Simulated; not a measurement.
# NaBeH3, RPBE: a self-consistent calculation at fixed positions

Program: an electronic-structure code (development build), plane waves with its own PAW datasets. The cell is strained, with displaced atoms. It was generated, and needn't be a real material.

## Input

Lengths are in Å, energies in eV and positions fractional. Keys for the starting density, mixing and convergence are left out.

```yaml
crystal:
  lattice:
    - [3.314998, 0.001955, -0.004232]
    - [0.001955, 3.309525, 0.00089]
    - [-0.004232, 0.00089, 3.30756]
  atoms:
    - { symbol: Na, position: [0.49377, 0.475753, 0.542874] }
    - { symbol: Be, position: [0.018803, 0.965682, 0.998632] }
    - { symbol: H, position: [0.990116, 0.052167, 0.489917] }
    - { symbol: H, position: [0.506046, 0.994131, 0.988571] }
    - { symbol: H, position: [0.009816, 0.479632, 0.99282] }
kpoints:
  mp_grid: { grid: [5, 5, 5], shift: [0.0, 0.5, 0.0] }
magnetization:
  spin_polarized: false
scf:
  occupations: { method: fermi_dirac, width: 0.0109 }
  lower_state_search: "off"
hamiltonian:
  pseudopotentials: { kind: paw }
  xc: rpbe
basis:
  ecutwfc: 420
```

## Result

- Free energy: -1630.5902 eV per cell, -326.1180 eV per atom (its zero depends on the PAW datasets)
- Energy extrapolated to zero smearing: -1630.5902 eV per cell
- Valence electrons: 14
- k-points at the start of the run: 63
- Spin: not polarised

Electrons near each atom are the smooth valence density's integral over a sphere (radii in Å: Na 1.40, Be 1.31, H 0.66). The spheres may overlap, only waves up to 11 Å⁻¹ are summed, and the values aren't ionic charges.

| Atom | Electrons |
|---|---|
| Na 1 | 8.47 |
| Be 2 | 2.12 |
| H 3 | 0.71 |
| H 4 | 0.72 |
| H 5 | 0.72 |

Long-wave Fourier components of the smooth valence density, as its integral over the cell times exp(-iG·r), in electrons:

| h k l | d, Å | Re | Im |
|---|---|---|---|
| 1 0 0 | 3.315 | -5.45 | -0.34 |
| 0 1 0 | 3.309 | -5.41 | -1.22 |
| 0 0 1 | 3.308 | -5.19 | 1.91 |
| 1 0 -1 | 2.344 | 5.19 | 1.77 |
| 1 1 0 | 2.344 | 5.34 | 0.95 |
| 1 -1 0 | 2.341 | 5.38 | -0.38 |
| 0 1 1 | 2.340 | 5.44 | -0.52 |
| 0 1 -1 | 2.339 | 4.98 | 2.65 |
| 1 0 1 | 2.338 | 5.31 | -1.50 |
| 1 1 -1 | 1.913 | -5.99 | -2.11 |
| 1 -1 -1 | 1.913 | -6.45 | -0.78 |
| 1 1 1 | 1.911 | -6.51 | 0.40 |
| 1 -1 1 | 1.909 | -6.12 | 1.76 |
| 2 0 0 | 1.657 | 5.51 | 0.33 |

This state isn't known to be the ground state.
